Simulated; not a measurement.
# Ru3B2Dy, r2SCAN: a self-consistent calculation at fixed positions

Program: an electronic-structure code (development build), plane waves with its own PAW datasets. The cell is a known structure type with other elements put in, at an estimated volume. It was generated, and needn't be a real material.

## Input

Lengths are in Å, energies in eV and positions fractional. Keys for the starting density, mixing and convergence are left out.

```yaml
crystal:
  lattice:
    - [2.68552213, 4.65145734, 0.0]
    - [-2.68552213, 4.65145734, 0.0]
    - [0.0, 0.0, 2.90660216]
  atoms:
    - { symbol: Ru, position: [0.5, 0.5, 0.5] }
    - { symbol: Ru, position: [0.5, 0.0, 0.5] }
    - { symbol: Ru, position: [0.0, 0.5, 0.5] }
    - { symbol: B, position: [0.3333, 0.3334, 0.0] }
    - { symbol: B, position: [0.6666, 0.6667, 0.0] }
    - { symbol: Dy, position: [0.0, 0.0, 0.0] }
kpoints:
  mp_grid: { grid: [4, 4, 6], shift: [0.0, 0.0, 0.5] }
magnetization:
  spin_polarized: false
scf:
  occupations: { method: fermi_dirac }
  lower_state_search: standard
hamiltonian:
  pseudopotentials: { kind: paw }
  xc: r2scan
basis:
  ecutwfc: 500
```

## Result

- Free energy: -28601.2685 eV per cell, -4766.8781 eV per atom (its zero depends on the PAW datasets)
- Energy extrapolated to zero smearing: -28601.1251 eV per cell
- Valence electrons: 74
- k-points at the start of the run: 48 (the crystal's symmetry wasn't imposed)
- Spin: not polarised

Electrons near each atom are the smooth valence density's integral over a sphere (radii in Å: Ru 1.40, B 1.15, Dy 1.40). The spheres may overlap, only waves up to 11 Å⁻¹ are summed, and the values aren't ionic charges.

| Atom | Electrons |
|---|---|
| Ru 1 | 15.80 |
| Ru 2 | 15.80 |
| Ru 3 | 15.80 |
| B 4 | 3.44 |
| B 5 | 3.44 |
| Dy 6 | 18.04 |

Long-wave Fourier components of the smooth valence density, as its integral over the cell times exp(-iG·r), in electrons:

| h k l | d, Å | Re | Im |
|---|---|---|---|
| 0 1 0 | 4.652 | 1.04 | 0.00 |
| 1 0 0 | 4.652 | 1.04 | 0.00 |
| 1 1 0 | 4.652 | 1.04 | 0.00 |
| 0 0 1 | 2.907 | -13.1 | 0.00 |
| 1 -1 0 | 2.686 | 5.03 | 0.00 |
| 1 2 0 | 2.686 | 5.03 | 0.00 |
| 2 1 0 | 2.686 | 5.03 | 0.00 |
| 0 1 1 | 2.465 | 17.6 | 0.00 |
| 0 1 -1 | 2.465 | 17.6 | 0.00 |
| 1 0 1 | 2.465 | 17.6 | 0.00 |
| 1 0 -1 | 2.465 | 17.6 | 0.00 |
| 1 1 1 | 2.465 | 17.6 | 0.00 |
| 1 1 -1 | 2.465 | 17.6 | 0.00 |
| 0 2 0 | 2.326 | 31.0 | 0.00 |

This state isn't known to be the ground state.
